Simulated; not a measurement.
# CdH, r2SCAN: a self-consistent calculation at fixed positions

Program: an electronic-structure code (development build), plane waves with its own PAW datasets. The cell is a known structure type with other elements put in, at an estimated volume. It was generated, and needn't be a real material.

## Input

Lengths are in Å, energies in eV and positions fractional. Keys for the starting density, mixing and convergence are left out.

```yaml
crystal:
  lattice:
    - [0.0, 2.31799, 2.31799]
    - [2.31799, 0.0, 2.31799]
    - [2.31799, 2.31799, 0.0]
  atoms:
    - { symbol: Cd, position: [0.0, 0.0, 0.0] }
    - { symbol: H, position: [0.5, 0.5, 0.5] }
kpoints:
  mp_grid: { grid: [7, 7, 7], shift: [0.0, 0.0, 0.0] }
magnetization:
  spin_polarized: false
scf:
  occupations: { method: fermi_dirac }
  lower_state_search: "off"
hamiltonian:
  pseudopotentials: { kind: paw }
  xc: r2scan
basis:
  ecutwfc: 500
```

## Result

- Free energy: -8282.8560 eV per cell, -4141.4280 eV per atom (its zero depends on the PAW datasets)
- Energy extrapolated to zero smearing: -8282.8442 eV per cell
- Valence electrons: 21
- k-points at the start of the run: 20
- Spin: not polarised

Electrons near each atom are the smooth valence density's integral over a sphere (radii in Å: Cd 1.40, H 0.66). The spheres may overlap, only waves up to 11 Å⁻¹ are summed, and the values aren't ionic charges.

| Atom | Electrons |
|---|---|
| Cd 1 | 18.73 |
| H 2 | 0.57 |

Long-wave Fourier components of the smooth valence density, as its integral over the cell times exp(-iG·r), in electrons:

| h k l | d, Å | Re | Im |
|---|---|---|---|
| 0 0 1 | 2.677 | 11.8 | 0.00 |
| 0 1 0 | 2.677 | 11.8 | 0.00 |
| 1 0 0 | 2.677 | 11.8 | 0.00 |
| 1 1 1 | 2.677 | 11.8 | 0.00 |
| 0 1 1 | 2.318 | 11.4 | 0.00 |
| 1 0 1 | 2.318 | 11.4 | 0.00 |
| 1 1 0 | 2.318 | 11.4 | 0.00 |
| 0 1 -1 | 1.639 | 7.19 | 0.00 |
| 1 0 -1 | 1.639 | 7.19 | 0.00 |
| 1 1 2 | 1.639 | 7.19 | 0.00 |
| 1 2 1 | 1.639 | 7.19 | 0.00 |
| 1 -1 0 | 1.639 | 7.19 | 0.00 |
| 2 1 1 | 1.639 | 7.19 | 0.00 |
| 0 1 2 | 1.398 | 4.88 | 0.00 |

This state isn't known to be the ground state.
